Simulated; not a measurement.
# Na2Ge2Be2, PBE: a self-consistent calculation at fixed positions

Program: an electronic-structure code (development build), plane waves with its own PAW datasets. The cell is a known structure type with other elements put in, then strained and with its atoms displaced. It was generated, and needn't be a real material.

## Input

Lengths are in Å, energies in eV and positions fractional. Keys for the starting density, mixing and convergence are left out.

```yaml
crystal:
  lattice:
    - [4.035014, -0.022724, 0.015565]
    - [-0.022724, 3.994454, 0.003725]
    - [0.027762, 0.006644, 7.222777]
  atoms:
    - { symbol: Na, position: [0.239065, 0.25094, 0.622471] }
    - { symbol: Na, position: [0.756856, 0.754732, 0.371412] }
    - { symbol: Ge, position: [0.246326, 0.233924, 0.2106] }
    - { symbol: Ge, position: [0.750164, 0.759381, 0.79067] }
    - { symbol: Be, position: [0.753754, 0.231442, 0.995897] }
    - { symbol: Be, position: [0.238458, 0.747007, 0.999545] }
kpoints:
  mp_grid: { grid: [5, 5, 3], shift: [0.5, 0.0, 0.0] }
magnetization:
  spin_polarized: false
scf:
  occupations: { method: gaussian, width: 0.0158 }
  lower_state_search: "off"
hamiltonian:
  pseudopotentials: { kind: paw }
  xc: pbe
basis:
  ecutwfc: 420
```

## Result

- Free energy: -11747.7062 eV per cell, -1957.9510 eV per atom (its zero depends on the PAW datasets)
- Energy extrapolated to zero smearing: -11747.7059 eV per cell
- Valence electrons: 50
- k-points at the start of the run: 38
- Spin: not polarised

Electrons near each atom are the smooth valence density's integral over a sphere (radii in Å: Na 1.40, Ge 1.40, Be 1.31). The spheres may overlap, only waves up to 11 Å⁻¹ are summed, and the values aren't ionic charges.

| Atom | Electrons |
|---|---|
| Na 1 | 8.33 |
| Na 2 | 8.32 |
| Ge 3 | 12.83 |
| Ge 4 | 12.85 |
| Be 5 | 1.62 |
| Be 6 | 1.62 |

Long-wave Fourier components of the smooth valence density, as its integral over the cell times exp(-iG·r), in electrons:

| h k l | d, Å | Re | Im |
|---|---|---|---|
| 0 0 1 | 7.223 | -2.05 | -0.20 |
| 1 0 0 | 4.035 | 1.20 | 0.02 |
| 0 1 0 | 3.994 | 2.06 | 0.05 |
| 0 0 2 | 3.611 | -17.2 | 0.20 |
| 1 0 1 | 3.534 | -10.9 | 0.16 |
| 1 0 -1 | 3.511 | 10.0 | 0.38 |
| 0 1 1 | 3.498 | -9.86 | -0.32 |
| 0 1 -1 | 3.493 | 10.6 | 0.90 |
| 1 -1 0 | 2.855 | 30.9 | 0.25 |
| 1 1 0 | 2.823 | -30.7 | -0.45 |
| 1 0 2 | 2.701 | -21.5 | -0.67 |
| 0 1 2 | 2.681 | -22.4 | -0.37 |
| 1 0 -2 | 2.681 | 21.1 | -0.17 |
| 0 1 -2 | 2.676 | 19.9 | -0.51 |

This state isn't known to be the ground state.
